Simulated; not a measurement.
# Au2In2Se2, r2SCAN with spin-orbit coupling: a self-consistent calculation at fixed positions

Program: an electronic-structure code (development build), plane waves with its own PAW datasets. The cell is a known structure type with other elements put in, then strained and with its atoms displaced. It was generated, and needn't be a real material.

## Input

Lengths are in Å, energies in eV and positions fractional. Keys for the starting density, mixing and convergence are left out.

```yaml
crystal:
  lattice:
    - [2.028495, 3.605425, -0.031337]
    - [-2.214693, 3.712927, -0.030482]
    - [-0.001791, -0.074855, 8.863093]
  atoms:
    - { symbol: Au, position: [0.396916, 0.357002, 0.258884] }
    - { symbol: Au, position: [0.513356, 0.804023, 0.769612] }
    - { symbol: In, position: [0.993594, 0.962655, 0.964656] }
    - { symbol: In, position: [0.908582, 0.982462, 0.513971] }
    - { symbol: Se, position: [0.332954, 0.383999, 0.755401] }
    - { symbol: Se, position: [0.69061, 0.671631, 0.266607] }
kpoints:
  mp_grid: { grid: [5, 5, 2], shift: [0.5, 0.0, 0.0] }
magnetization:
  noncollinear: true
  spin_orbit: true
scf:
  occupations: { method: fermi_dirac }
hamiltonian:
  pseudopotentials: { kind: paw_fr }
  xc: r2scan
basis:
  ecutwfc: 500
```

## Result

- Free energy: -48429.7396 eV per cell, -8071.6233 eV per atom (its zero depends on the PAW datasets)
- Energy extrapolated to zero smearing: -48429.7179 eV per cell
- Valence electrons: 96
- k-points at the start of the run: 26
- Spin: spinor wavefunctions, with every site's spin moment under 0.01 μB

Electrons near each atom are the smooth valence density's integral over a sphere (radii in Å: Au 1.40, In 1.40, Se 1.40). The spheres may overlap, only waves up to 11 Å⁻¹ are summed, and the values aren't ionic charges.

| Atom | Electrons |
|---|---|
| Au 1 | 18.10 |
| Au 2 | 18.29 |
| In 3 | 11.44 |
| In 4 | 11.36 |
| Se 5 | 15.60 |
| Se 6 | 15.39 |

Long-wave Fourier components of the smooth valence density, as its integral over the cell times exp(-iG·r), in electrons:

| h k l | d, Å | Re | Im |
|---|---|---|---|
| 0 0 1 | 8.862 | -0.12 | 3.60 |
| 0 0 2 | 4.431 | -37.0 | 11.4 |
| 0 1 0 | 3.751 | -1.47 | 7.87 |
| 1 1 0 | 3.655 | -0.37 | 11.7 |
| 1 0 0 | 3.589 | -18.5 | -1.17 |
| 0 1 -1 | 3.464 | 5.70 | -10.0 |
| 0 1 1 | 3.445 | -3.74 | 13.4 |
| 1 1 -1 | 3.399 | -1.91 | -5.76 |
| 1 1 1 | 3.359 | 4.65 | -2.00 |
| 1 0 -1 | 3.337 | -11.3 | -3.43 |
| 1 0 1 | 3.316 | 12.0 | -6.54 |
| 0 0 3 | 2.954 | -1.36 | 6.68 |
| 0 1 -2 | 2.874 | 33.3 | -1.63 |
| 0 1 2 | 2.852 | 25.7 | -1.03 |

This state isn't known to be the ground state.
